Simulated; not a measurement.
# Na2Ta2Ge2O10, r2SCAN: a self-consistent calculation at fixed positions

Program: an electronic-structure code (development build), plane waves with its own PAW datasets. The cell is strained, with displaced atoms. It was generated, and needn't be a real material.

## Input

Lengths are in Å, energies in eV and positions fractional. Keys for the starting density, mixing and convergence are left out.

```yaml
crystal:
  lattice:
    - [3.483053, 4.66124, -0.005268]
    - [3.508959, -4.681117, 0.08487]
    - [3.102929, 0.058873, -6.881082]
  atoms:
    - { symbol: Na, position: [0.316134, 0.665355, 0.251352] }
    - { symbol: Na, position: [0.678223, 0.32652, 0.74562] }
    - { symbol: Ta, position: [0.995359, 0.006128, 0.004767] }
    - { symbol: Ta, position: [0.014996, 0.996298, 0.500587] }
    - { symbol: Ge, position: [0.318855, 0.679982, 0.749809] }
    - { symbol: Ge, position: [0.685839, 0.327795, 0.240775] }
    - { symbol: O, position: [0.065627, 0.93574, 0.243772] }
    - { symbol: O, position: [0.936435, 0.063984, 0.748607] }
    - { symbol: O, position: [0.638438, 0.762312, 0.589412] }
    - { symbol: O, position: [0.238424, 0.365459, 0.919687] }
    - { symbol: O, position: [0.369766, 0.253013, 0.409937] }
    - { symbol: O, position: [0.7534, 0.63499, 0.090756] }
    - { symbol: O, position: [0.299511, 0.888934, 0.894764] }
    - { symbol: O, position: [0.101349, 0.696211, 0.61875] }
    - { symbol: O, position: [0.693969, 0.113492, 0.11213] }
    - { symbol: O, position: [0.899226, 0.304281, 0.384883] }
kpoints:
  mp_grid: { grid: [4, 4, 3], shift: [0.5, 0.0, 0.5] }
magnetization:
  spin_polarized: false
scf:
  occupations: { method: methfessel_paxton, width: 0.2802 }
  lower_state_search: "off"
hamiltonian:
  pseudopotentials: { kind: paw }
  xc: r2scan
basis:
  ecutwfc: 500
```

## Result

- Free energy: -37170.1776 eV per cell, -2323.1361 eV per atom (its zero depends on the PAW datasets)
- Energy extrapolated to zero smearing: -37170.1776 eV per cell
- Valence electrons: 132
- k-points at the start of the run: 24
- Spin: not polarised

Electrons near each atom are the smooth valence density's integral over a sphere (radii in Å: Na 1.40, Ta 1.40, Ge 1.40, O 0.95). The spheres may overlap, only waves up to 11 Å⁻¹ are summed, and the values aren't ionic charges.

| Atom | Electrons |
|---|---|
| Na 1 | 8.23 |
| Na 2 | 8.22 |
| Ta 3 | 11.43 |
| Ta 4 | 11.38 |
| Ge 5 | 14.23 |
| Ge 6 | 14.44 |
| O 7 | 5.81 |
| O 8 | 5.79 |
| O 9 | 5.75 |
| O 10 | 5.74 |
| O 11 | 5.76 |
| O 12 | 5.77 |
| O 13 | 5.72 |
| O 14 | 5.76 |
| O 15 | 5.79 |
| O 16 | 5.70 |

Long-wave Fourier components of the smooth valence density, as its integral over the cell times exp(-iG·r), in electrons:

| h k l | d, Å | Re | Im |
|---|---|---|---|
| 0 0 1 | 6.915 | 1.13 | -0.72 |
| 0 1 0 | 5.316 | 9.33 | -0.16 |
| 1 0 0 | 5.251 | 12.0 | -0.52 |
| 1 0 1 | 5.098 | 12.3 | 0.64 |
| 0 1 1 | 5.076 | -13.4 | 0.11 |
| 1 -1 0 | 4.670 | -0.49 | -0.42 |
| 1 -1 1 | 3.906 | -13.0 | 0.10 |
| 1 -1 -1 | 3.836 | 11.6 | 1.34 |
| 0 1 -1 | 3.681 | 16.6 | -1.72 |
| 1 0 -1 | 3.631 | -15.5 | 0.94 |
| 1 1 1 | 3.488 | 0.69 | -0.25 |
| 1 0 2 | 3.481 | 37.1 | -1.20 |
| 0 0 2 | 3.458 | -17.7 | -2.81 |
| 0 1 2 | 3.449 | 36.4 | -1.07 |

This state isn't known to be the ground state.
